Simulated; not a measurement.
# La4Ni3O8, PBEsol +U: a self-consistent calculation at fixed positions

Program: an electronic-structure code (development build), plane waves with its own PAW datasets. The cell matches entry 4339333 of the Crystallography Open Database, at 1.002 times its volume per atom.

## Input

Lengths are in Å, energies in eV and positions fractional. Keys for the starting density, mixing and convergence are left out.

```yaml
crystal:
  lattice:
    - [-1.98647503, 1.98647503, 13.05978616]
    - [1.98647503, -1.98647503, 13.05978616]
    - [1.98647503, 1.98647503, -13.05978616]
  atoms:
    - { symbol: La, position: [0.43296, 0.43296, 0.0] }
    - { symbol: La, position: [0.56704, 0.56704, 0.0] }
    - { symbol: La, position: [0.29976, 0.29976, 0.0] }
    - { symbol: La, position: [0.70024, 0.70024, 0.0] }
    - { symbol: Ni, position: [0.0, 0.0, 0.0], spin: 2.0 }
    - { symbol: Ni, position: [0.12497, 0.12497, 0.0], spin: -2.0 }
    - { symbol: Ni, position: [0.87503, 0.87503, 0.0], spin: -2.0 }
    - { symbol: O, position: [0.5, 0.0, 0.5] }
    - { symbol: O, position: [0.0, 0.5, 0.5] }
    - { symbol: O, position: [0.62558, 0.12558, 0.5] }
    - { symbol: O, position: [0.12558, 0.62558, 0.5] }
    - { symbol: O, position: [0.37442, 0.87442, 0.5] }
    - { symbol: O, position: [0.87442, 0.37442, 0.5] }
    - { symbol: O, position: [0.75, 0.25, 0.5] }
    - { symbol: O, position: [0.25, 0.75, 0.5] }
kpoints:
  mp_grid: { grid: [5, 5, 6], shift: [0.5, 0.5, 0.5] }
magnetization:
  spin_polarized: true
scf:
  occupations: { method: fermi_dirac }
hamiltonian:
  pseudopotentials: { kind: paw }
  xc: pbesol
  hubbard: { projectors: atomic, sites: [{ species: Ni, l: d, u_eff: 4.62 }] }
basis:
  ecutwfc: 420
```

## Result

- Free energy: -46559.3332 eV per cell, -3103.9555 eV per atom (its zero depends on the PAW datasets)
- Energy extrapolated to zero smearing: -46559.3205 eV per cell
- Valence electrons: 146
- k-points at the start of the run: 45
- Spin: collinear
- Total spin moment of the cell: about -0.6 μB

Electrons near each atom are the smooth valence density's integral over a sphere (radii in Å: La 1.40, Ni 1.38, O 0.95). The spheres may overlap, only waves up to 11 Å⁻¹ are summed, and the values aren't ionic charges. The spin moments are the program's own, from other spheres that don't overlap.

| Atom | Electrons | Spin moment, μB |
|---|---|---|
| La 1 | 8.24 | 0.00 |
| La 2 | 8.24 | 0.00 |
| La 3 | 8.29 | 0.00 |
| La 4 | 8.29 | 0.00 |
| Ni 5 | 17.97 | 0.72 |
| Ni 6 | 17.97 | -0.71 |
| Ni 7 | 17.97 | -0.71 |
| O 8 | 5.65 | -0.02 |
| O 9 | 5.65 | -0.02 |
| O 10 | 5.66 | 0.02 |
| O 11 | 5.66 | 0.02 |
| O 12 | 5.66 | 0.02 |
| O 13 | 5.66 | 0.02 |
| O 14 | 5.69 | 0.00 |
| O 15 | 5.69 | 0.00 |

Long-wave Fourier components of the smooth valence density, as its integral over the cell times exp(-iG·r), in electrons:

| h k l | d, Å | Re | Im |
|---|---|---|---|
| 1 1 -1 | 13.060 | 14.5 | 0.00 |
| 2 2 -2 | 6.530 | -13.2 | 0.00 |
| 3 3 -3 | 4.353 | 9.00 | 0.00 |
| 0 1 0 | 3.928 | 22.1 | 0.00 |
| 1 0 -1 | 3.928 | 22.1 | 0.00 |
| 0 1 -1 | 3.928 | 22.1 | 0.00 |
| 1 0 0 | 3.928 | 22.1 | 0.00 |
| 1 2 -1 | 3.614 | -0.64 | 0.00 |
| 1 2 -2 | 3.614 | -0.64 | 0.00 |
| 2 1 -2 | 3.614 | -0.64 | 0.00 |
| 2 1 -1 | 3.614 | -0.64 | 0.00 |
| 4 4 -4 | 3.265 | 63.6 | 0.00 |
| 2 3 -2 | 3.162 | -10.2 | 0.00 |
| 3 2 -2 | 3.162 | -10.2 | 0.00 |

This state isn't known to be the ground state.
